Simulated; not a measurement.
# Cl, PBE: a self-consistent calculation at fixed positions

Program: an electronic-structure code (development build), plane waves with its own PAW datasets. The system is an isolated atom, molecule or cluster in a periodic box.

## Input

Lengths are in Å, energies in eV and positions fractional. Keys for the starting density, mixing and convergence are left out.

```yaml
crystal:
  lattice:
    - [11.52193, 0.0, 0.0]
    - [0.0, 11.438934, 0.0]
    - [0.0, 0.0, 11.430907]
  atoms:
    - { symbol: Cl, position: [0.5, 0.5, 0.5], spin: 1.0 }
kpoints:
  mp_grid: { grid: [1, 1, 1], shift: [0.0, 0.0, 0.0] }
magnetization:
  spin_polarized: true
scf:
  occupations: { method: gaussian, width: 0.0693 }
hamiltonian:
  pseudopotentials: { kind: paw }
  xc: pbe
basis:
  ecutwfc: 420
```

## Result

- Free energy: -1078.0159 eV per cell, -1078.0159 eV per atom (its zero depends on the PAW datasets)
- Energy extrapolated to zero smearing: -1078.0159 eV per cell
- Valence electrons: 7
- k-points at the start of the run: 1
- Spin: collinear
- Total spin moment of the cell: about 1.0 μB

Electrons near each atom are the smooth valence density's integral over a sphere (radii in Å: Cl 1.28). The spheres may overlap, only waves up to 11 Å⁻¹ are summed, and the values aren't ionic charges. The spin moments are the program's own, from other spheres that don't overlap.

| Atom | Electrons | Spin moment, μB |
|---|---|---|
| Cl 1 | 5.82 | 1.00 |

Long-wave Fourier components of the smooth valence density, as its integral over the cell times exp(-iG·r), in electrons:

| h k l | d, Å | Re | Im |
|---|---|---|---|
| 1 0 0 | 11.522 | -6.63 | 0.00 |
| 0 1 0 | 11.439 | -6.62 | 0.00 |
| 0 0 1 | 11.431 | -6.69 | 0.00 |
| 1 1 0 | 8.118 | 6.28 | 0.00 |
| 1 -1 0 | 8.118 | 6.28 | 0.00 |
| 1 0 1 | 8.115 | 6.34 | 0.00 |
| 1 0 -1 | 8.115 | 6.34 | 0.00 |
| 0 1 1 | 8.086 | 6.33 | 0.00 |
| 0 1 -1 | 8.086 | 6.33 | 0.00 |
| 1 1 1 | 6.619 | -6.00 | 0.00 |
| 1 1 -1 | 6.619 | -6.00 | 0.00 |
| 1 -1 1 | 6.619 | -6.00 | 0.00 |
| 1 -1 -1 | 6.619 | -6.00 | 0.00 |
| 2 0 0 | 5.761 | 5.65 | 0.00 |

This state isn't known to be the ground state.
